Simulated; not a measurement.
# K4O6Pb4, PBE: a self-consistent calculation at fixed positions

Program: an electronic-structure code (development build), plane waves with its own PAW datasets. The cell is a slab in vacuum. It was generated, and needn't be a real material.

## Input

Lengths are in Å, energies in eV and positions fractional. Keys for the starting density, mixing and convergence are left out.

```yaml
crystal:
  lattice:
    - [7.305415, 0.0, 0.0]
    - [-2.427872, -6.888672, 0.0]
    - [0.0, 0.0, 21.67358419]
  atoms:
    - { symbol: K, position: [0.173374, 0.844936, 0.47495719] }
    - { symbol: K, position: [0.982747, 0.085978, 0.58946883] }
    - { symbol: K, position: [0.720386, 0.289068, 0.47456486] }
    - { symbol: K, position: [0.366774, 0.553553, 0.60833976] }
    - { symbol: O, position: [0.572684, 0.932685, 0.55229186] }
    - { symbol: O, position: [0.043944, 0.471649, 0.52074915] }
    - { symbol: O, position: [0.160021, 0.861197, 0.60862465] }
    - { symbol: O, position: [0.92484, 0.05033, 0.4547416] }
    - { symbol: O, position: [0.36227, 0.256104, 0.53520026] }
    - { symbol: O, position: [0.522859, 0.908504, 0.39118896] }
    - { symbol: Pb, position: [0.468448, 0.111057, 0.60326958] }
    - { symbol: Pb, position: [0.189659, 0.306667, 0.46269321] }
    - { symbol: Pb, position: [0.667966, 0.834208, 0.47305415] }
    - { symbol: Pb, position: [0.908852, 0.605626, 0.60881105] }
kpoints:
  mp_grid: { grid: [3, 3, 1], shift: [0.0, 0.0, 0.0] }
magnetization:
  spin_polarized: false
scf:
  occupations: { method: fermi_dirac }
hamiltonian:
  pseudopotentials: { kind: paw }
  xc: pbe
basis:
  ecutwfc: 420
```

## Result

- Free energy: -57178.9937 eV per cell, -4084.2138 eV per atom (its zero depends on the PAW datasets)
- Energy extrapolated to zero smearing: -57178.9307 eV per cell
- Valence electrons: 128
- k-points at the start of the run: 5
- Spin: not polarised

Electrons near each atom are the smooth valence density's integral over a sphere (radii in Å: K 1.40, O 0.95, Pb 1.40). The spheres may overlap, only waves up to 11 Å⁻¹ are summed, and the values aren't ionic charges.

| Atom | Electrons |
|---|---|
| K 1 | 7.85 |
| K 2 | 7.91 |
| K 3 | 7.89 |
| K 4 | 7.84 |
| O 5 | 5.70 |
| O 6 | 5.54 |
| O 7 | 5.58 |
| O 8 | 5.65 |
| O 9 | 5.67 |
| O 10 | 5.39 |
| Pb 11 | 12.19 |
| Pb 12 | 12.10 |
| Pb 13 | 12.24 |
| Pb 14 | 11.98 |

Long-wave Fourier components of the smooth valence density, as its integral over the cell times exp(-iG·r), in electrons:

| h k l | d, Å | Re | Im |
|---|---|---|---|
| 0 0 1 | 21.674 | -113 | 21.1 |
| 0 0 2 | 10.837 | 75.1 | -30.2 |
| 0 0 3 | 7.224 | -31.1 | 22.5 |
| 1 0 0 | 6.890 | 0.50 | -5.58 |
| 0 1 0 | 6.889 | 17.2 | -2.25 |
| 1 0 1 | 6.566 | 3.20 | 6.67 |
| 1 0 -1 | 6.566 | -5.79 | 2.24 |
| 0 1 1 | 6.565 | -16.6 | 0.40 |
| 0 1 -1 | 6.565 | -14.3 | 7.05 |
| 1 -1 0 | 5.962 | -4.57 | 5.23 |
| 1 0 2 | 5.814 | -3.90 | -3.99 |
| 1 0 -2 | 5.814 | 10.4 | 0.72 |
| 0 1 2 | 5.814 | 12.1 | -2.28 |
| 0 1 -2 | 5.814 | 9.01 | -12.0 |

This state isn't known to be the ground state.
